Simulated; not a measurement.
# Mn2Sn2O6, PBE +U: a self-consistent calculation at fixed positions

Program: an electronic-structure code (development build), plane waves with its own PAW datasets. The cell is strained, with displaced atoms. It was generated, and needn't be a real material.

## Input

Lengths are in Å, energies in eV and positions fractional. Keys for the starting density, mixing and convergence are left out.

```yaml
crystal:
  lattice:
    - [0.07669, -3.237604, 4.521314]
    - [2.274014, -1.659594, -4.363302]
    - [3.375959, 1.794388, 4.555288]
  atoms:
    - { symbol: Mn, position: [0.700988, 0.422809, 0.067031], spin: 4.5 }
    - { symbol: Mn, position: [0.392132, 0.737521, 0.943348], spin: -4.5 }
    - { symbol: Sn, position: [0.89909, 0.204496, 0.450113] }
    - { symbol: Sn, position: [0.182616, 0.895986, 0.575007] }
    - { symbol: O, position: [0.044036, 0.620873, 0.762537] }
    - { symbol: O, position: [0.42251, 0.230469, 0.733113] }
    - { symbol: O, position: [0.742109, 0.999512, 0.760561] }
    - { symbol: O, position: [0.93731, 0.384567, 0.185402] }
    - { symbol: O, position: [0.585323, 0.742357, 0.246443] }
    - { symbol: O, position: [0.266839, 0.087133, 0.322767] }
kpoints:
  mp_grid: { grid: [4, 4, 4], shift: [0.0, 0.5, 0.5] }
magnetization:
  spin_polarized: true
scf:
  occupations: { method: fermi_dirac }
hamiltonian:
  pseudopotentials: { kind: paw }
  xc: pbe
  hubbard:
    projectors: all-electron-ortho-atomic
    sites: [{ species: Mn, l: d, u_eff: 5.2 }]
basis:
  ecutwfc: 420
```

## Result

- Free energy: -23244.0709 eV per cell, -2324.4071 eV per atom (its zero depends on the PAW datasets)
- Energy extrapolated to zero smearing: -23244.0587 eV per cell
- Valence electrons: 94
- k-points at the start of the run: 32
- Spin: collinear
- Total spin moment of the cell: about -0.1 μB

Electrons near each atom are the smooth valence density's integral over a sphere (radii in Å: Mn 1.40, Sn 1.40, O 0.95). The spheres may overlap, only waves up to 11 Å⁻¹ are summed, and the values aren't ionic charges. The spin moments are the program's own, from other spheres that don't overlap.

| Atom | Electrons | Spin moment, μB |
|---|---|---|
| Mn 1 | 15.11 | 3.52 |
| Mn 2 | 14.06 | -3.98 |
| Sn 3 | 12.34 | 0.01 |
| Sn 4 | 13.37 | 0.00 |
| O 5 | 5.78 | 0.02 |
| O 6 | 5.86 | 0.01 |
| O 7 | 5.71 | -0.01 |
| O 8 | 5.66 | 0.00 |
| O 9 | 5.75 | -0.01 |
| O 10 | 5.73 | 0.01 |

Long-wave Fourier components of the smooth valence density, as its integral over the cell times exp(-iG·r), in electrons:

| h k l | d, Å | Re | Im |
|---|---|---|---|
| 0 0 1 | 4.970 | 3.43 | 1.74 |
| 1 0 0 | 4.649 | -0.75 | 1.61 |
| 1 -1 1 | 4.464 | -3.51 | -3.06 |
| 0 1 0 | 4.245 | 1.67 | 0.21 |
| 1 0 1 | 4.004 | -8.50 | 7.69 |
| 0 1 -1 | 3.977 | -12.7 | 1.76 |
| 1 -1 0 | 3.869 | -16.8 | -2.91 |
| 1 0 -1 | 3.000 | -26.7 | 9.52 |
| 1 -1 2 | 2.955 | -27.3 | 1.62 |
| 0 1 1 | 2.787 | -27.5 | 15.4 |
| 2 -1 1 | 2.777 | 28.6 | -6.46 |
| 1 1 0 | 2.704 | 14.7 | -21.3 |
| 1 -2 1 | 2.591 | 10.4 | 12.7 |
| 0 1 -2 | 2.566 | 0.68 | -5.74 |

This state isn't known to be the ground state.
